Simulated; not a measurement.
# CeP2Ni2, a composed functional: a self-consistent calculation at fixed positions

Program: an electronic-structure code (development build), plane waves with its own PAW datasets. The cell is a known structure type with other elements put in, at an estimated volume. It was generated, and needn't be a real material.

## Input

Lengths are in Å, energies in eV and positions fractional. Keys for the starting density, mixing and convergence are left out.

```yaml
crystal:
  lattice:
    - [0.0, 4.014852, 0.0]
    - [4.014852, 0.0, 0.0]
    - [2.007426, 2.007426, -4.817924]
  atoms:
    - { symbol: Ce, position: [0.0, 0.0, 0.0] }
    - { symbol: P, position: [0.375, 0.375, 0.25] }
    - { symbol: P, position: [0.625, 0.625, 0.75] }
    - { symbol: Ni, position: [0.75, 0.25, 0.5] }
    - { symbol: Ni, position: [0.25, 0.75, 0.5] }
kpoints:
  mp_grid: { grid: [5, 5, 4], shift: [0.5, 0.5, 0.5] }
magnetization:
  spin_polarized: false
scf:
  occupations: { method: fermi_dirac, width: 0.0275 }
  lower_state_search: standard
hamiltonian:
  pseudopotentials: { kind: paw }
  xc: { exchange: r2scan, correlation: pbesol }
basis:
  ecutwfc: 500
```

## Result

- Free energy: -19827.7832 eV per cell, -3965.5566 eV per atom (its zero depends on the PAW datasets)
- Energy extrapolated to zero smearing: -19827.7796 eV per cell
- Valence electrons: 58
- k-points at the start of the run: 30
- Spin: not polarised

Electrons near each atom are the smooth valence density's integral over a sphere (radii in Å: Ce 1.40, P 1.39, Ni 1.38). The spheres may overlap, only waves up to 11 Å⁻¹ are summed, and the values aren't ionic charges.

| Atom | Electrons |
|---|---|
| Ce 1 | 9.35 |
| P 2 | 4.88 |
| P 3 | 4.88 |
| Ni 4 | 17.90 |
| Ni 5 | 17.90 |

Long-wave Fourier components of the smooth valence density, as its integral over the cell times exp(-iG·r), in electrons:

| h k l | d, Å | Re | Im |
|---|---|---|---|
| 0 0 1 | 4.818 | -24.1 | 0.00 |
| 0 1 0 | 3.706 | 2.51 | 0.00 |
| 0 1 1 | 3.706 | 2.51 | 0.00 |
| 1 0 0 | 3.706 | 2.51 | 0.00 |
| 1 0 1 | 3.706 | 2.51 | 0.00 |
| 1 1 1 | 2.839 | -19.5 | 0.00 |
| 1 -1 0 | 2.839 | -19.5 | 0.00 |
| 0 1 2 | 2.508 | 4.68 | 0.00 |
| 0 1 -1 | 2.508 | 4.68 | 0.00 |
| 1 0 2 | 2.508 | 4.68 | 0.00 |
| 1 0 -1 | 2.508 | 4.68 | 0.00 |
| 1 1 0 | 2.446 | 27.3 | 0.00 |
| 1 1 2 | 2.446 | 27.3 | 0.00 |
| 1 -1 1 | 2.446 | 27.3 | 0.00 |

This state isn't known to be the ground state.
